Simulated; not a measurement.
# Cd8H8, r2SCAN: a self-consistent calculation at fixed positions

Program: an electronic-structure code (development build), plane waves with its own PAW datasets. The cell is a known structure type with other elements put in, at an estimated volume. It was generated, and needn't be a real material.

## Input

Lengths are in Å, energies in eV and positions fractional. Keys for the starting density, mixing and convergence are left out.

```yaml
crystal:
  lattice:
    - [5.431772, 0.0, 0.0]
    - [0.0, 6.927586, 0.0]
    - [0.0, 0.0, 7.156743]
  atoms:
    - { symbol: Cd, position: [0.456, 0.119, 0.872] }
    - { symbol: Cd, position: [0.044, 0.881, 0.372] }
    - { symbol: Cd, position: [0.956, 0.381, 0.128] }
    - { symbol: Cd, position: [0.544, 0.619, 0.628] }
    - { symbol: Cd, position: [0.544, 0.881, 0.128] }
    - { symbol: Cd, position: [0.956, 0.119, 0.628] }
    - { symbol: Cd, position: [0.044, 0.619, 0.872] }
    - { symbol: Cd, position: [0.456, 0.381, 0.372] }
    - { symbol: H, position: [0.136, 0.072, 0.108] }
    - { symbol: H, position: [0.364, 0.928, 0.608] }
    - { symbol: H, position: [0.636, 0.428, 0.892] }
    - { symbol: H, position: [0.864, 0.572, 0.392] }
    - { symbol: H, position: [0.864, 0.928, 0.892] }
    - { symbol: H, position: [0.636, 0.072, 0.392] }
    - { symbol: H, position: [0.364, 0.572, 0.108] }
    - { symbol: H, position: [0.136, 0.428, 0.608] }
kpoints:
  mp_grid: { grid: [4, 3, 3], shift: [0.5, 0.0, 0.5] }
magnetization:
  spin_polarized: false
scf:
  occupations: { method: cold, width: 0.1102 }
  lower_state_search: "off"
hamiltonian:
  pseudopotentials: { kind: paw }
  xc: r2scan
basis:
  ecutwfc: 500
```

## Result

- Free energy: -66262.1273 eV per cell, -4141.3830 eV per atom (its zero depends on the PAW datasets)
- Energy extrapolated to zero smearing: -66262.1308 eV per cell
- Valence electrons: 168
- k-points at the start of the run: 8
- Spin: not polarised

Electrons near each atom are the smooth valence density's integral over a sphere (radii in Å: Cd 1.40, H 0.66). The spheres may overlap, only waves up to 11 Å⁻¹ are summed, and the values aren't ionic charges.

| Atom | Electrons |
|---|---|
| Cd 1 | 18.68 |
| Cd 2 | 18.68 |
| Cd 3 | 18.68 |
| Cd 4 | 18.68 |
| Cd 5 | 18.68 |
| Cd 6 | 18.68 |
| Cd 7 | 18.68 |
| Cd 8 | 18.68 |
| H 9 | 0.54 |
| H 10 | 0.54 |
| H 11 | 0.54 |
| H 12 | 0.54 |
| H 13 | 0.54 |
| H 14 | 0.54 |
| H 15 | 0.54 |
| H 16 | 0.54 |

Long-wave Fourier components of the smooth valence density, as its integral over the cell times exp(-iG·r), in electrons:

| h k l | d, Å | Re | Im |
|---|---|---|---|
| 1 1 1 | 3.670 | -56.3 | 0.00 |
| 1 1 -1 | 3.670 | -56.3 | 0.00 |
| 1 -1 1 | 3.670 | -56.3 | 0.00 |
| 1 -1 -1 | 3.670 | -56.3 | 0.00 |
| 0 0 2 | 3.578 | -2.95 | 0.00 |
| 0 2 0 | 3.464 | 13.0 | 0.00 |
| 0 2 1 | 3.118 | 76.1 | 0.00 |
| 0 2 -1 | 3.118 | -76.1 | 0.00 |
| 1 0 2 | 2.988 | 25.1 | 0.00 |
| 1 0 -2 | 2.988 | -25.1 | 0.00 |
| 1 1 2 | 2.744 | -67.5 | 0.00 |
| 1 1 -2 | 2.744 | 67.5 | 0.00 |
| 1 -1 2 | 2.744 | 67.5 | 0.00 |
| 1 -1 -2 | 2.744 | -67.5 | 0.00 |

This state isn't known to be the ground state.
